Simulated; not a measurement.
# La2GeMgO6, r2SCAN: a self-consistent calculation at fixed positions

Program: an electronic-structure code (development build), plane waves with its own PAW datasets. The cell is strained, with displaced atoms. It was generated, and needn't be a real material.

## Input

Lengths are in Å, energies in eV and positions fractional. Keys for the starting density, mixing and convergence are left out.

```yaml
crystal:
  lattice:
    - [2.835435, 1.609779, 4.494498]
    - [-2.587426, 1.601612, 4.343574]
    - [0.116932, -3.185852, 4.409889]
  atoms:
    - { symbol: La, position: [0.774823, 0.756697, 0.711827] }
    - { symbol: Ge, position: [0.469281, 0.522144, 0.480657] }
    - { symbol: Mg, position: [0.963722, 0.007899, 0.997992] }
    - { symbol: O, position: [0.7199, 0.233889, 0.793732] }
    - { symbol: O, position: [0.712222, 0.714445, 0.344114] }
    - { symbol: O, position: [0.30314, 0.775202, 0.638468] }
    - { symbol: O, position: [0.150698, 0.346731, 0.787772] }
    - { symbol: O, position: [0.780663, 0.164399, 0.318427] }
    - { symbol: O, position: [0.329822, 0.73474, 0.181008] }
    - { symbol: La, position: [0.253473, 0.251464, 0.221634] }
kpoints:
  mp_grid: { grid: [4, 4, 4], shift: [0.5, 0.5, 0.5] }
magnetization:
  spin_polarized: false
scf:
  occupations: { method: fermi_dirac }
  lower_state_search: "off"
hamiltonian:
  pseudopotentials: { kind: paw }
  xc: r2scan
basis:
  ecutwfc: 500
```

## Result

- Free energy: -22180.5236 eV per cell, -2218.0524 eV per atom (its zero depends on the PAW datasets)
- Energy extrapolated to zero smearing: -22180.5236 eV per cell
- Valence electrons: 82
- k-points at the start of the run: 32
- Spin: not polarised

Electrons near each atom are the smooth valence density's integral over a sphere (radii in Å: La 1.40, Ge 1.40, Mg 1.40, O 0.95). The spheres may overlap, only waves up to 11 Å⁻¹ are summed, and the values aren't ionic charges.

| Atom | Electrons |
|---|---|
| La 1 | 8.45 |
| Ge 2 | 15.64 |
| Mg 3 | 10.37 |
| O 4 | 5.80 |
| O 5 | 5.89 |
| O 6 | 6.04 |
| O 7 | 5.82 |
| O 8 | 5.82 |
| O 9 | 5.82 |
| La 10 | 8.17 |

Long-wave Fourier components of the smooth valence density, as its integral over the cell times exp(-iG·r), in electrons:

| h k l | d, Å | Re | Im |
|---|---|---|---|
| 1 0 0 | 4.519 | -4.64 | 1.46 |
| 0 0 1 | 4.500 | -7.13 | -0.94 |
| 1 1 1 | 4.411 | -5.70 | -0.44 |
| 0 1 0 | 4.374 | -3.31 | 2.71 |
| 1 0 1 | 3.924 | 14.7 | 3.64 |
| 1 1 0 | 3.888 | 16.5 | -0.34 |
| 0 1 1 | 3.755 | 15.6 | -9.71 |
| 2 1 1 | 2.775 | 13.8 | 3.38 |
| 1 0 -1 | 2.755 | 16.5 | -5.14 |
| 0 1 -1 | 2.748 | 12.5 | -5.90 |
| 1 1 2 | 2.718 | 14.5 | -0.79 |
| 1 -1 0 | 2.708 | 12.2 | 14.1 |
| 1 2 1 | 2.650 | 15.2 | 3.34 |
| 2 1 0 | 2.370 | -10.8 | 2.88 |

This state isn't known to be the ground state.
